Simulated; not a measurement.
# Ce4Cu4, PBE: a self-consistent calculation at fixed positions

Program: an electronic-structure code (development build), plane waves with its own PAW datasets. The cell matches entry 2310300 of the Crystallography Open Database, at 1.049 times its volume per atom.

## Input

Lengths are in Å, energies in eV and positions fractional. Keys for the starting density, mixing and convergence are left out.

```yaml
crystal:
  lattice:
    - [7.41806989, 0.0, 0.0]
    - [0.0, 4.36954801, 0.0]
    - [0.0, 0.0, 6.46286637]
  atoms:
    - { symbol: Ce, position: [0.167, 0.25, 0.1469] }
    - { symbol: Ce, position: [0.333, 0.75, 0.6469] }
    - { symbol: Ce, position: [0.667, 0.25, 0.3531] }
    - { symbol: Ce, position: [0.833, 0.75, 0.8531] }
    - { symbol: Cu, position: [0.0413, 0.25, 0.6034] }
    - { symbol: Cu, position: [0.4587, 0.75, 0.1034] }
    - { symbol: Cu, position: [0.5413, 0.25, 0.8966] }
    - { symbol: Cu, position: [0.9587, 0.75, 0.3966] }
kpoints:
  mp_grid: { grid: [3, 4, 3], shift: [0.5, 0.0, 0.0] }
magnetization:
  spin_polarized: true
scf:
  occupations: { method: fermi_dirac, width: 0.053 }
hamiltonian:
  pseudopotentials: { kind: paw }
  xc: pbe
basis:
  ecutwfc: 420
```

## Result

- Free energy: -52802.9567 eV per cell, -6600.3696 eV per atom (its zero depends on the PAW datasets)
- Energy extrapolated to zero smearing: -52802.8221 eV per cell
- Valence electrons: 124
- k-points at the start of the run: 12
- Spin: collinear
- Total spin moment of the cell: about 5.4 μB

Electrons near each atom are the smooth valence density's integral over a sphere (radii in Å: Ce 1.40, Cu 1.40). The spheres may overlap, only waves up to 11 Å⁻¹ are summed, and the values aren't ionic charges. The spin moments are the program's own, from other spheres that don't overlap.

| Atom | Electrons | Spin moment, μB |
|---|---|---|
| Ce 1 | 9.30 | 1.00 |
| Ce 2 | 9.30 | 1.00 |
| Ce 3 | 9.30 | 1.00 |
| Ce 4 | 9.30 | 1.00 |
| Cu 5 | 18.45 | 0.01 |
| Cu 6 | 18.45 | 0.01 |
| Cu 7 | 18.45 | 0.01 |
| Cu 8 | 18.45 | 0.01 |

Long-wave Fourier components of the smooth valence density, as its integral over the cell times exp(-iG·r), in electrons:

| h k l | d, Å | Re | Im |
|---|---|---|---|
| 1 0 1 | 4.873 | -42.8 | 0.00 |
| 1 0 -1 | 4.873 | -42.8 | 0.00 |
| 2 0 0 | 3.709 | 42.6 | 0.00 |
| 0 1 1 | 3.620 | 19.0 | 0.00 |
| 0 1 -1 | 3.620 | -19.0 | 0.00 |
| 1 1 1 | 3.253 | 1.51 | 0.00 |
| 1 1 -1 | 3.253 | 1.51 | 0.00 |
| 1 -1 1 | 3.253 | -1.51 | 0.00 |
| 1 -1 -1 | 3.253 | -1.51 | 0.00 |
| 0 0 2 | 3.231 | 10.4 | 0.00 |
| 2 0 1 | 3.217 | 4.04 | 0.00 |
| 2 0 -1 | 3.217 | -4.04 | 0.00 |
| 1 0 2 | 2.962 | -29.2 | 0.00 |
| 1 0 -2 | 2.962 | 29.2 | 0.00 |

This state isn't known to be the ground state. An open f shell has many self-consistent states, and a run often ends in a higher one.
